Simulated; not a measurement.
# Ru4Sb8, r2SCAN: a self-consistent calculation at fixed positions

Program: an electronic-structure code (development build), plane waves with its own PAW datasets. The cell is strained, with displaced atoms. It was generated, and needn't be a real material.

## Input

Lengths are in Å, energies in eV and positions fractional. Keys for the starting density, mixing and convergence are left out.

```yaml
crystal:
  lattice:
    - [5.87724, 0.112769, 0.012416]
    - [0.133099, 6.521759, 3.079025]
    - [0.013264, -0.02798, 6.216794]
  atoms:
    - { symbol: Ru, position: [0.008274, 0.998846, 0.98637] }
    - { symbol: Ru, position: [0.995665, 0.003052, 0.496815] }
    - { symbol: Ru, position: [0.500953, 0.49373, 0.002961] }
    - { symbol: Ru, position: [0.483054, 0.483566, 0.49782] }
    - { symbol: Sb, position: [0.169144, 0.355005, 0.323844] }
    - { symbol: Sb, position: [0.169975, 0.355672, 0.82087] }
    - { symbol: Sb, position: [0.820497, 0.650957, 0.158477] }
    - { symbol: Sb, position: [0.809865, 0.626746, 0.672778] }
    - { symbol: Sb, position: [0.685145, 0.128297, 0.18644] }
    - { symbol: Sb, position: [0.67954, 0.150744, 0.676375] }
    - { symbol: Sb, position: [0.293677, 0.854037, 0.293445] }
    - { symbol: Sb, position: [0.309862, 0.862164, 0.824916] }
kpoints:
  mp_grid: { grid: [3, 3, 3], shift: [0.5, 0.0, 0.5] }
magnetization:
  spin_polarized: false
scf:
  occupations: { method: fermi_dirac }
  lower_state_search: "off"
hamiltonian:
  pseudopotentials: { kind: paw }
  xc: r2scan
basis:
  ecutwfc: 500
```

## Result

- Free energy: -75557.3224 eV per cell, -6296.4435 eV per atom (its zero depends on the PAW datasets)
- Energy extrapolated to zero smearing: -75557.2989 eV per cell
- Valence electrons: 184
- k-points at the start of the run: 14
- Spin: not polarised

Electrons near each atom are the smooth valence density's integral over a sphere (radii in Å: Ru 1.40, Sb 1.40). The spheres may overlap, only waves up to 11 Å⁻¹ are summed, and the values aren't ionic charges.

| Atom | Electrons |
|---|---|
| Ru 1 | 15.77 |
| Ru 2 | 15.51 |
| Ru 3 | 15.40 |
| Ru 4 | 15.51 |
| Sb 5 | 13.36 |
| Sb 6 | 13.35 |
| Sb 7 | 13.29 |
| Sb 8 | 13.30 |
| Sb 9 | 13.33 |
| Sb 10 | 13.40 |
| Sb 11 | 13.40 |
| Sb 12 | 13.42 |

Long-wave Fourier components of the smooth valence density, as its integral over the cell times exp(-iG·r), in electrons:

| h k l | d, Å | Re | Im |
|---|---|---|---|
| 0 1 0 | 6.532 | 0.39 | -2.59 |
| 1 0 0 | 5.874 | 3.84 | -1.61 |
| 0 0 1 | 5.633 | 2.28 | -0.09 |
| 0 1 1 | 5.594 | 4.29 | 3.54 |
| 1 1 0 | 4.454 | 28.1 | 0.97 |
| 1 -1 0 | 4.286 | 25.8 | -1.96 |
| 1 1 1 | 4.093 | 2.09 | -4.69 |
| 1 0 -1 | 4.091 | 1.04 | -0.95 |
| 1 0 1 | 4.040 | -1.36 | -1.22 |
| 1 -1 -1 | 4.010 | -2.24 | -2.81 |
| 0 1 -1 | 3.582 | -0.45 | 5.94 |
| 0 2 1 | 3.551 | 0.47 | 2.29 |
| 0 2 0 | 3.266 | 26.1 | 2.72 |
| 0 1 2 | 3.108 | 0.28 | 1.72 |

This state isn't known to be the ground state.
